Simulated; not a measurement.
# Sr2TeC2, a composed functional with spin-orbit coupling: a self-consistent calculation at fixed positions

Program: an electronic-structure code (development build), plane waves with its own PAW datasets. The cell is a known structure type with other elements put in, at an estimated volume. It was generated, and needn't be a real material.

## Input

Lengths are in Å, energies in eV and positions fractional. Keys for the starting density, mixing and convergence are left out.

```yaml
crystal:
  lattice:
    - [3.695689, 6.40112, 0.0]
    - [-3.695689, 6.40112, 0.0]
    - [0.0, 0.0, 5.279439]
  atoms:
    - { symbol: Sr, position: [0.33333, 0.33334, 0.282] }
    - { symbol: Sr, position: [0.66667, 0.66666, 0.718] }
    - { symbol: Te, position: [0.0, 0.0, 0.0] }
    - { symbol: C, position: [0.0, 0.0, 0.384] }
    - { symbol: C, position: [0.0, 0.0, 0.616] }
kpoints:
  mp_grid: { grid: [2, 2, 2], shift: [0, 0, 0] }
magnetization:
  noncollinear: true
  spin_orbit: true
scf:
  occupations: { method: fermi_dirac }
hamiltonian:
  pseudopotentials: { kind: paw_fr }
  xc:
    exchange: pbe
    correlation: pbe
    exx: { coeff: 0.195, omega: 0.236 }
basis:
  ecutwfc: 420
```

## Result

The hybrid ran on the mesh above. Its free energy and density were then corrected to a 3×3×4 mesh, by adding the change that a PBE run showed between the two meshes.

- Free energy: -14569.4576 eV per cell, -2913.8915 eV per atom (its zero depends on the PAW datasets)
- Valence electrons: 44
- k-points at the start of the run: 4
- Spin: spinor wavefunctions, with every site's spin moment under 0.01 μB

Electrons near each atom are the smooth valence density's integral over a sphere (radii in Å: Sr 1.40, Te 1.40, C 1.06). The spheres may overlap, only waves up to 11 Å⁻¹ are summed, and the values aren't ionic charges.

| Atom | Electrons |
|---|---|
| Sr 1 | 7.83 |
| Sr 2 | 7.83 |
| Te 3 | 14.36 |
| C 4 | 4.39 |
| C 5 | 4.39 |

Long-wave Fourier components of the smooth valence density, as its integral over the cell times exp(-iG·r), in electrons:

| h k l | d, Å | Re | Im |
|---|---|---|---|
| 1 1 0 | 6.401 | 13.6 | 0.00 |
| 0 1 0 | 6.401 | 13.6 | 0.00 |
| 1 0 0 | 6.401 | 13.6 | 0.00 |
| 0 0 1 | 5.279 | 5.38 | 0.00 |
| 1 1 1 | 4.073 | 18.4 | 0.00 |
| 1 1 -1 | 4.073 | -1.76 | 0.00 |
| 0 1 1 | 4.073 | -1.76 | 0.00 |
| 0 1 -1 | 4.073 | 18.4 | 0.00 |
| 1 0 1 | 4.073 | -1.76 | 0.00 |
| 1 0 -1 | 4.073 | 18.4 | 0.00 |
| 1 2 0 | 3.696 | 27.7 | 0.00 |
| 2 1 0 | 3.696 | 27.7 | 0.00 |
| 1 -1 0 | 3.696 | 27.7 | 0.00 |
| 2 2 0 | 3.201 | 9.74 | 0.00 |

A later search on this cell and these settings reached a lower state, so the state above isn't the ground state.
